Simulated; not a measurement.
# Ru2Ge2Pr2, PBE: a self-consistent calculation at fixed positions

Program: an electronic-structure code (development build), plane waves with its own PAW datasets. The cell is a known structure type with other elements put in, at an estimated volume. It was generated, and needn't be a real material.

## Input

Lengths are in Å, energies in eV and positions fractional. Keys for the starting density, mixing and convergence are left out.

```yaml
crystal:
  lattice:
    - [4.267148, 0.0, 0.0]
    - [0.0, 4.267148, 0.0]
    - [0.0, 0.0, 7.051233]
  atoms:
    - { symbol: Ru, position: [0.0, 0.0, 0.0] }
    - { symbol: Ru, position: [0.5, 0.5, 0.0] }
    - { symbol: Ge, position: [0.0, 0.5, 0.83] }
    - { symbol: Ge, position: [0.5, 0.0, 0.17] }
    - { symbol: Pr, position: [0.0, 0.5, 0.33] }
    - { symbol: Pr, position: [0.5, 0.0, 0.67] }
kpoints:
  mp_grid: { grid: [4, 4, 3], shift: [0.0, 0.0, 0.5] }
magnetization:
  spin_polarized: false
scf:
  occupations: { method: fermi_dirac, width: 0.0265 }
  lower_state_search: "off"
hamiltonian:
  pseudopotentials: { kind: paw }
  xc: pbe
basis:
  ecutwfc: 420
```

## Result

- Free energy: -34218.5957 eV per cell, -5703.0993 eV per atom (its zero depends on the PAW datasets)
- Energy extrapolated to zero smearing: -34218.5571 eV per cell
- Valence electrons: 86
- k-points at the start of the run: 12
- Spin: not polarised

Electrons near each atom are the smooth valence density's integral over a sphere (radii in Å: Ru 1.40, Ge 1.40, Pr 1.40). The spheres may overlap, only waves up to 11 Å⁻¹ are summed, and the values aren't ionic charges.

| Atom | Electrons |
|---|---|
| Ru 1 | 15.38 |
| Ru 2 | 15.38 |
| Ge 3 | 13.46 |
| Ge 4 | 13.46 |
| Pr 5 | 10.40 |
| Pr 6 | 10.40 |

Long-wave Fourier components of the smooth valence density, as its integral over the cell times exp(-iG·r), in electrons:

| h k l | d, Å | Re | Im |
|---|---|---|---|
| 0 0 1 | 7.051 | 31.1 | 0.00 |
| 0 1 1 | 3.651 | 0.00 | -6.32 |
| 0 1 -1 | 3.651 | 0.00 | 6.32 |
| 1 0 1 | 3.651 | 0.00 | 6.32 |
| 1 0 -1 | 3.651 | 0.00 | -6.32 |
| 0 0 2 | 3.526 | 3.16 | 0.00 |
| 1 1 0 | 3.017 | -11.1 | 0.00 |
| 1 -1 0 | 3.017 | -11.1 | 0.00 |
| 1 1 1 | 2.774 | 13.8 | 0.00 |
| 1 1 -1 | 2.774 | 13.8 | 0.00 |
| 1 -1 1 | 2.774 | 13.8 | 0.00 |
| 1 -1 -1 | 2.774 | 13.8 | 0.00 |
| 0 1 2 | 2.718 | 0.00 | -23.4 |
| 0 1 -2 | 2.718 | 0.00 | 23.4 |

This state isn't known to be the ground state.
